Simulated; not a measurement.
# CoO3Ba, r2SCAN +U: a self-consistent calculation at fixed positions

Program: an electronic-structure code (development build), plane waves with its own PAW datasets. The cell is a known structure type with other elements put in, at an estimated volume. It was generated, and needn't be a real material.

## Input

Lengths are in Å, energies in eV and positions fractional. Keys for the starting density, mixing and convergence are left out.

```yaml
crystal:
  lattice:
    - [3.88726128, 0.0, 0.0]
    - [0.0, 3.88726128, 0.0]
    - [0.0, 0.0, 3.88726128]
  atoms:
    - { symbol: Co, position: [0.0, 0.0, 0.0], spin: 5.0 }
    - { symbol: O, position: [0.5, 0.0, 0.0] }
    - { symbol: O, position: [0.0, 0.5, 0.0] }
    - { symbol: O, position: [0.0, 0.0, 0.5] }
    - { symbol: Ba, position: [0.5, 0.5, 0.5] }
kpoints:
  mp_grid: { grid: [5, 5, 5], shift: [0.0, 0.0, 0.0] }
magnetization:
  spin_polarized: true
scf:
  occupations: { method: fermi_dirac, width: 0.0811 }
hamiltonian:
  pseudopotentials: { kind: paw }
  xc: r2scan
  hubbard:
    projectors: all-electron-ortho-atomic
    sites: [{ species: Co, l: d, u_eff: 1.83 }]
basis:
  ecutwfc: 500
```

## Result

- Free energy: -12802.0499 eV per cell, -2560.4100 eV per atom (its zero depends on the PAW datasets)
- Energy extrapolated to zero smearing: -12802.0286 eV per cell
- Valence electrons: 45
- k-points at the start of the run: 63 (the crystal's symmetry wasn't imposed)
- Spin: collinear
- Total spin moment of the cell: about 3.2 μB

Electrons near each atom are the smooth valence density's integral over a sphere (radii in Å: Co 1.39, O 0.95, Ba 1.40). The spheres may overlap, only waves up to 11 Å⁻¹ are summed, and the values aren't ionic charges. The spin moments are the program's own, from other spheres that don't overlap.

| Atom | Electrons | Spin moment, μB |
|---|---|---|
| Co 1 | 17.35 | 2.52 |
| O 2 | 5.68 | 0.17 |
| O 3 | 5.68 | 0.17 |
| O 4 | 5.68 | 0.17 |
| Ba 5 | 7.48 | 0.02 |

Eigenvalues of the Hubbard occupation matrices (spin up; spin down):

- Co 1 3d: 0.88 0.88 1.00 1.00 1.00; 0.26 0.26 0.38 0.38 0.94

Long-wave Fourier components of the smooth valence density, as the integral over the cell of the density times exp(-iG·r), in electrons:

| h k l | d, Å | Re | Im |
|---|---|---|---|
| 0 0 1 | 3.887 | 13.7 | 0.00 |
| 0 1 0 | 3.887 | 13.7 | 0.00 |
| 1 0 0 | 3.887 | 13.7 | 0.00 |
| 0 1 1 | 2.749 | 10.3 | 0.00 |
| 0 1 -1 | 2.749 | 10.4 | 0.00 |
| 1 0 1 | 2.749 | 10.3 | 0.00 |
| 1 0 -1 | 2.749 | 10.4 | 0.00 |
| 1 1 0 | 2.749 | 10.3 | 0.00 |
| 1 -1 0 | 2.749 | 10.4 | 0.00 |
| 1 1 1 | 2.244 | -1.79 | 0.00 |
| 1 1 -1 | 2.244 | -1.74 | 0.00 |
| 1 -1 1 | 2.244 | -1.74 | 0.00 |
| 1 -1 -1 | 2.244 | -1.74 | 0.00 |
| 0 0 2 | 1.944 | 18.7 | 0.00 |

This state isn't known to be the ground state.
